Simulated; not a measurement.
# CH2Cl2, r2SCAN: a self-consistent calculation at fixed positions

Program: an electronic-structure code (development build), plane waves with its own PAW datasets. The system is an isolated atom, molecule or cluster in a periodic box.

## Input

Lengths are in Å, energies in eV and positions fractional. Keys for the starting density, mixing and convergence are left out.

```yaml
crystal:
  lattice:
    - [13.022052, 0.0, 0.0]
    - [0.0, 12.817749, 0.0]
    - [0.0, 0.0, 13.153348]
  atoms:
    - { symbol: C, position: [0.484451265, 0.508294679, 0.497572159] }
    - { symbol: H, position: [0.462102031, 0.577234288, 0.538780565] }
    - { symbol: Cl, position: [0.583867062, 0.535662454, 0.411979112] }
    - { symbol: Cl, position: [0.534357602, 0.422765712, 0.588020888] }
    - { symbol: H, position: [0.416132938, 0.477364624, 0.458569199] }
kpoints:
  mp_grid: { grid: [1, 1, 1], shift: [0.0, 0.0, 0.0] }
magnetization:
  spin_polarized: false
scf:
  occupations: { method: fermi_dirac }
  lower_state_search: "off"
hamiltonian:
  pseudopotentials: { kind: paw }
  xc: r2scan
basis:
  ecutwfc: 500
```

## Result

- Free energy: -2451.7875 eV per cell, -490.3575 eV per atom (its zero depends on the PAW datasets)
- Energy extrapolated to zero smearing: -2451.7875 eV per cell
- Valence electrons: 20
- k-points at the start of the run: 1
- Spin: not polarised

Electrons near each atom are the smooth valence density's integral over a sphere (radii in Å: C 1.06, H 0.66, Cl 1.28). The spheres may overlap, only waves up to 11 Å⁻¹ are summed, and the values aren't ionic charges.

| Atom | Electrons |
|---|---|
| C 1 | 4.45 |
| H 2 | 0.90 |
| Cl 3 | 6.38 |
| Cl 4 | 6.40 |
| H 5 | 0.87 |

Long-wave Fourier components of the smooth valence density, as its integral over the cell times exp(-iG·r), in electrons:

| h k l | d, Å | Re | Im |
|---|---|---|---|
| 0 0 1 | 13.153 | -17.2 | -0.07 |
| 1 0 0 | 13.022 | -18.1 | 3.87 |
| 0 1 0 | 12.818 | -18.2 | -1.18 |
| 1 0 1 | 9.254 | 16.5 | -3.37 |
| 1 0 -1 | 9.254 | 14.6 | -2.72 |
| 0 1 1 | 9.180 | 17.9 | 1.29 |
| 0 1 -1 | 9.180 | 13.4 | 0.52 |
| 1 1 0 | 9.135 | 16.4 | -2.24 |
| 1 -1 0 | 9.135 | 16.4 | -4.73 |
| 1 1 1 | 7.503 | -17.1 | 2.48 |
| 1 1 -1 | 7.503 | -11.2 | 1.06 |
| 1 -1 1 | 7.503 | -13.1 | 2.99 |
| 1 -1 -1 | 7.503 | -15.3 | 4.40 |
| 0 0 2 | 6.577 | 10.4 | 0.12 |

This state isn't known to be the ground state.
